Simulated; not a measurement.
# F6NiTi, a composed functional: a self-consistent calculation at fixed positions

Program: an electronic-structure code (development build), plane waves with its own PAW datasets. The cell is a known structure type with other elements put in, at an estimated volume. It was generated, and needn't be a real material.

## Input

Lengths are in Å, energies in eV and positions fractional. Keys for the starting density, mixing and convergence are left out.

```yaml
crystal:
  lattice:
    - [4.99194343, 0.0, 0.0]
    - [-2.49597171, 4.32315343, 0.0]
    - [0.0, -2.88209926, 4.48375987]
  atoms:
    - { symbol: F, position: [0.421, 0.23, 0.249] }
    - { symbol: F, position: [0.019, 0.44, 0.249] }
    - { symbol: F, position: [0.809, 0.828, 0.249] }
    - { symbol: F, position: [0.579, 0.77, 0.751] }
    - { symbol: F, position: [0.981, 0.56, 0.751] }
    - { symbol: F, position: [0.191, 0.172, 0.751] }
    - { symbol: Ni, position: [0.5, 0.0, 0.5] }
    - { symbol: Ti, position: [0.0, 0.0, 0.0] }
kpoints:
  mp_grid: { grid: [5, 5, 4], shift: [0.0, 0.0, 0.0] }
magnetization:
  spin_polarized: false
scf:
  occupations: { method: fermi_dirac, width: 0.0326 }
  lower_state_search: "off"
hamiltonian:
  pseudopotentials: { kind: paw }
  xc: { exchange: { rpbe: 0.53, slater: 0.47 }, correlation: pbe }
basis:
  ecutwfc: 420
```

## Result

- Free energy: -13055.7041 eV per cell, -1631.9630 eV per atom (its zero depends on the PAW datasets)
- Energy extrapolated to zero smearing: -13055.6722 eV per cell
- Valence electrons: 72
- k-points at the start of the run: 51
- Spin: not polarised

Electrons near each atom are the smooth valence density's integral over a sphere (radii in Å: F 0.96, Ni 1.38, Ti 1.40). The spheres may overlap, only waves up to 11 Å⁻¹ are summed, and the values aren't ionic charges.

| Atom | Electrons |
|---|---|
| F 1 | 6.65 |
| F 2 | 6.65 |
| F 3 | 6.65 |
| F 4 | 6.65 |
| F 5 | 6.65 |
| F 6 | 6.65 |
| Ni 7 | 16.70 |
| Ti 8 | 12.02 |

Long-wave Fourier components of the smooth valence density, as its integral over the cell times exp(-iG·r), in electrons:

| h k l | d, Å | Re | Im |
|---|---|---|---|
| 0 0 1 | 4.484 | -6.13 | 0.00 |
| 1 0 0 | 4.116 | -0.51 | 0.00 |
| 0 1 -1 | 4.116 | -0.51 | 0.00 |
| 1 -1 0 | 4.116 | -0.51 | 0.00 |
| 1 -1 1 | 3.637 | 18.5 | 0.00 |
| 0 1 0 | 3.637 | 18.5 | 0.00 |
| 1 0 -1 | 3.637 | 18.5 | 0.00 |
| 0 1 -2 | 2.654 | 22.4 | 0.00 |
| 1 0 1 | 2.654 | 22.4 | 0.00 |
| 1 -1 -1 | 2.654 | 22.4 | 0.00 |
| 1 1 -1 | 2.496 | 5.45 | 0.00 |
| 1 -2 1 | 2.496 | 5.45 | 0.00 |
| 2 -1 0 | 2.496 | 5.45 | 0.00 |
| 0 1 1 | 2.284 | -10.4 | 0.00 |

This state isn't known to be the ground state.
